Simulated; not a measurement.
# Al2W2O6, PBE: a self-consistent calculation at fixed positions

Program: an electronic-structure code (development build), plane waves with its own PAW datasets. The cell is a known structure type with other elements put in, then strained and with its atoms displaced. It was generated, and needn't be a real material.

## Input

Lengths are in Å, energies in eV and positions fractional. Keys for the starting density, mixing and convergence are left out.

```yaml
crystal:
  lattice:
    - [5.284052, 0.045938, 0.001042]
    - [-2.602243, 4.570243, -0.024891]
    - [-2.627803, 1.482125, 4.939885]
  atoms:
    - { symbol: Al, position: [0.352279, 0.610203, 0.066181] }
    - { symbol: Al, position: [0.644956, 0.326224, 0.93265] }
    - { symbol: W, position: [0.225234, 0.915673, 0.483123] }
    - { symbol: W, position: [0.883437, 0.19397, 0.543604] }
    - { symbol: O, position: [0.603325, 0.817159, 0.688857] }
    - { symbol: O, position: [0.233562, 0.037917, 0.729244] }
    - { symbol: O, position: [0.893273, 0.43049, 0.704415] }
    - { symbol: O, position: [0.49094, 0.223884, 0.294528] }
    - { symbol: O, position: [0.75911, 0.944003, 0.219468] }
    - { symbol: O, position: [0.080014, 0.580389, 0.297864] }
kpoints:
  mp_grid: { grid: [4, 4, 4], shift: [0.0, 0.0, 0.0] }
magnetization:
  spin_polarized: false
scf:
  occupations: { method: fermi_dirac }
  lower_state_search: "off"
hamiltonian:
  pseudopotentials: { kind: paw }
  xc: pbe
basis:
  ecutwfc: 420
```

## Result

- Free energy: -25246.7453 eV per cell, -2524.6745 eV per atom (its zero depends on the PAW datasets)
- Energy extrapolated to zero smearing: -25246.6463 eV per cell
- Valence electrons: 70
- k-points at the start of the run: 36
- Spin: not polarised

Electrons near each atom are the smooth valence density's integral over a sphere (radii in Å: Al 1.40, W 1.40, O 0.95). The spheres may overlap, only waves up to 11 Å⁻¹ are summed, and the values aren't ionic charges.

| Atom | Electrons |
|---|---|
| Al 1 | 1.95 |
| Al 2 | 2.12 |
| W 3 | 13.38 |
| W 4 | 13.40 |
| O 5 | 5.77 |
| O 6 | 5.91 |
| O 7 | 5.80 |
| O 8 | 5.89 |
| O 9 | 5.61 |
| O 10 | 5.70 |

Long-wave Fourier components of the smooth valence density, as its integral over the cell times exp(-iG·r), in electrons:

| h k l | d, Å | Re | Im |
|---|---|---|---|
| 0 0 1 | 4.948 | -24.3 | 1.60 |
| 1 0 0 | 4.401 | 7.56 | 0.45 |
| 0 1 0 | 4.401 | 14.1 | -4.03 |
| 1 -1 -1 | 4.340 | 11.0 | 1.26 |
| 1 0 -1 | 3.928 | -6.92 | 0.99 |
| 0 1 1 | 3.887 | -8.58 | 4.71 |
| 1 -1 0 | 3.886 | -12.8 | -1.14 |
| 0 1 -1 | 2.902 | -7.92 | 1.77 |
| 1 0 1 | 2.885 | -6.84 | 4.71 |
| 1 -1 -2 | 2.867 | -11.1 | 2.23 |
| 1 1 0 | 2.669 | -0.26 | -6.08 |
| 2 -1 -1 | 2.642 | 0.33 | -0.24 |
| 1 -2 -1 | 2.629 | -0.13 | 5.86 |
| 1 0 -2 | 2.502 | -3.78 | -2.23 |

This state isn't known to be the ground state.
